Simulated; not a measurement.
# CrC15, LDA +U: a self-consistent calculation at fixed positions

Program: an electronic-structure code (development build), plane waves with its own PAW datasets. The cell is a crystal's, with a point defect. It was generated, and needn't be a real material.

## Input

Lengths are in Å, energies in eV and positions fractional. Keys for the starting density, mixing and convergence are left out.

```yaml
crystal:
  lattice:
    - [0.0, 3.55600717, 3.55600717]
    - [3.55600717, 0.0, 3.55600717]
    - [3.55600717, 3.55600717, 0.0]
  atoms:
    - { symbol: Cr, position: [0.0, 0.0, 0.0], spin: 1.0 }
    - { symbol: C, position: [0.0, 0.0, 0.5] }
    - { symbol: C, position: [0.0, 0.5, 0.0] }
    - { symbol: C, position: [0.0, 0.5, 0.5] }
    - { symbol: C, position: [0.5, 0.0, 0.0] }
    - { symbol: C, position: [0.5, 0.0, 0.5] }
    - { symbol: C, position: [0.5, 0.5, 0.0] }
    - { symbol: C, position: [0.5, 0.5, 0.5] }
    - { symbol: C, position: [0.125, 0.125, 0.125] }
    - { symbol: C, position: [0.125, 0.125, 0.625] }
    - { symbol: C, position: [0.125, 0.625, 0.125] }
    - { symbol: C, position: [0.125, 0.625, 0.625] }
    - { symbol: C, position: [0.625, 0.125, 0.125] }
    - { symbol: C, position: [0.625, 0.125, 0.625] }
    - { symbol: C, position: [0.625, 0.625, 0.125] }
    - { symbol: C, position: [0.625, 0.625, 0.625] }
kpoints:
  mp_grid: { grid: [5, 5, 5], shift: [0.0, 0.0, 0.0] }
magnetization:
  spin_polarized: true
scf:
  occupations: { method: fermi_dirac }
hamiltonian:
  pseudopotentials: { kind: paw }
  xc: lda
  hubbard:
    projectors: all-electron-ortho-atomic
    sites: [{ species: Cr, l: d, u_eff: 3.81 }]
basis:
  ecutwfc: 420
total_charge: 1
```

## Result

- Free energy: -6965.5874 eV per cell, -435.3492 eV per atom (its zero depends on the PAW datasets)
- Energy extrapolated to zero smearing: -6965.5727 eV per cell
- Valence electrons: 73
- k-points at the start of the run: 63 (the crystal's symmetry wasn't imposed)
- Spin: collinear
- Total spin moment of the cell: about 1.0 μB

Electrons near each atom are the smooth valence density's integral over a sphere (radii in Å: Cr 1.40, C 1.06). The spheres may overlap, only waves up to 11 Å⁻¹ are summed, and the values aren't ionic charges. The spin moments are the program's own, from other spheres that don't overlap.

| Atom | Electrons | Spin moment, μB |
|---|---|---|
| Cr 1 | 17.56 | 0.56 |
| C 2 | 4.64 | 0.01 |
| C 3 | 4.64 | 0.01 |
| C 4 | 4.66 | 0.03 |
| C 5 | 4.66 | 0.03 |
| C 6 | 4.64 | 0.01 |
| C 7 | 4.64 | 0.01 |
| C 8 | 4.67 | 0.00 |
| C 9 | 5.11 | -0.01 |
| C 10 | 5.11 | -0.01 |
| C 11 | 5.11 | -0.01 |
| C 12 | 4.68 | 0.00 |
| C 13 | 5.11 | -0.01 |
| C 14 | 4.68 | 0.00 |
| C 15 | 4.68 | 0.00 |
| C 16 | 4.68 | 0.00 |

Eigenvalues of the Hubbard occupation matrices (spin up; spin down):

- Cr 1 3d: 0.37 0.62 0.62 0.63 0.79; 0.17 0.19 0.59 0.59 0.60

Long-wave Fourier components of the smooth valence density, as its integral over the cell times exp(-iG·r), in electrons:

| h k l | d, Å | Re | Im |
|---|---|---|---|
| 0 0 1 | 4.106 | 8.27 | -0.01 |
| 0 1 0 | 4.106 | 8.27 | -0.01 |
| 1 0 0 | 4.106 | 8.27 | -0.01 |
| 1 1 1 | 4.106 | 8.27 | 0.01 |
| 0 1 1 | 3.556 | 7.89 | 0.00 |
| 1 0 1 | 3.556 | 7.89 | 0.00 |
| 1 1 0 | 3.556 | 7.89 | 0.00 |
| 0 1 -1 | 2.514 | 6.66 | 0.00 |
| 1 0 -1 | 2.514 | 6.57 | 0.00 |
| 1 1 2 | 2.514 | 6.57 | 0.00 |
| 1 2 1 | 2.514 | 6.57 | 0.00 |
| 1 -1 0 | 2.514 | 6.57 | 0.00 |
| 2 1 1 | 2.514 | 6.66 | 0.00 |
| 0 1 2 | 2.144 | 5.75 | -0.09 |

This state isn't known to be the ground state.
